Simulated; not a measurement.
# Ba2Mg4Li4Si4, PBE: a self-consistent calculation at fixed positions

Program: an electronic-structure code (development build), plane waves with its own PAW datasets. The cell is disordered. It was generated, and needn't be a real material.

## Input

Lengths are in Å, energies in eV and positions fractional. Keys for the starting density, mixing and convergence are left out.

```yaml
crystal:
  lattice:
    - [8.642721, 1.558731, -0.456396]
    - [-0.498851, 6.475118, 0.725376]
    - [1.322873, 1.121914, 6.114622]
  atoms:
    - { symbol: Ba, position: [0.499147, 0.824934, 0.025733] }
    - { symbol: Ba, position: [0.933978, 0.766224, 0.79167] }
    - { symbol: Mg, position: [0.19813, 0.118411, 0.817049] }
    - { symbol: Mg, position: [0.340498, 0.804758, 0.581919] }
    - { symbol: Mg, position: [0.553934, 0.33357, 0.966474] }
    - { symbol: Mg, position: [0.202764, 0.554361, 0.361588] }
    - { symbol: Li, position: [0.048943, 0.956593, 0.255084] }
    - { symbol: Li, position: [0.868559, 0.26073, 0.017751] }
    - { symbol: Li, position: [0.529976, 0.151021, 0.423353] }
    - { symbol: Li, position: [0.882085, 0.607679, 0.336362] }
    - { symbol: Si, position: [0.01825, 0.227953, 0.498651] }
    - { symbol: Si, position: [0.733415, 0.283527, 0.593833] }
    - { symbol: Si, position: [0.280804, 0.180887, 0.248151] }
    - { symbol: Si, position: [0.2334, 0.482925, 0.92632] }
kpoints:
  mp_grid: { grid: [2, 3, 3], shift: [0.5, 0.5, 0.0] }
magnetization:
  spin_polarized: false
scf:
  occupations: { method: fermi_dirac }
  lower_state_search: "off"
hamiltonian:
  pseudopotentials: { kind: paw }
  xc: pbe
basis:
  ecutwfc: 420
```

## Result

- Free energy: -22954.6228 eV per cell, -1639.6159 eV per atom (its zero depends on the PAW datasets)
- Energy extrapolated to zero smearing: -22954.4987 eV per cell
- Valence electrons: 88
- k-points at the start of the run: 9
- Spin: not polarised

Electrons near each atom are the smooth valence density's integral over a sphere (radii in Å: Ba 1.40, Mg 1.40, Li 1.40, Si 1.40). The spheres may overlap, only waves up to 11 Å⁻¹ are summed, and the values aren't ionic charges.

| Atom | Electrons |
|---|---|
| Ba 1 | 7.42 |
| Ba 2 | 7.41 |
| Mg 3 | 8.95 |
| Mg 4 | 8.96 |
| Mg 5 | 8.94 |
| Mg 6 | 8.99 |
| Li 7 | 2.77 |
| Li 8 | 2.45 |
| Li 9 | 2.68 |
| Li 10 | 2.65 |
| Si 11 | 3.26 |
| Si 12 | 3.05 |
| Si 13 | 3.24 |
| Si 14 | 3.16 |

Long-wave Fourier components of the smooth valence density, as its integral over the cell times exp(-iG·r), in electrons:

| h k l | d, Å | Re | Im |
|---|---|---|---|
| 1 0 0 | 8.631 | -2.30 | -19.7 |
| 0 1 0 | 6.292 | 0.70 | 0.24 |
| 0 0 1 | 6.041 | 3.94 | 7.32 |
| 1 0 1 | 5.391 | -9.44 | 9.06 |
| 1 1 0 | 5.205 | 4.08 | -0.79 |
| 0 1 1 | 5.044 | 1.17 | 0.60 |
| 1 -1 0 | 4.972 | -5.88 | -4.70 |
| 1 1 1 | 4.738 | 6.07 | 2.65 |
| 1 0 -1 | 4.600 | -8.19 | 7.25 |
| 2 0 0 | 4.315 | -1.18 | -1.42 |
| 1 -1 -1 | 4.051 | 4.41 | -13.4 |
| 0 1 -1 | 3.892 | 0.68 | -17.8 |
| 2 0 1 | 3.828 | 8.68 | -8.48 |
| 1 -1 1 | 3.657 | 21.3 | -1.46 |

This state isn't known to be the ground state.
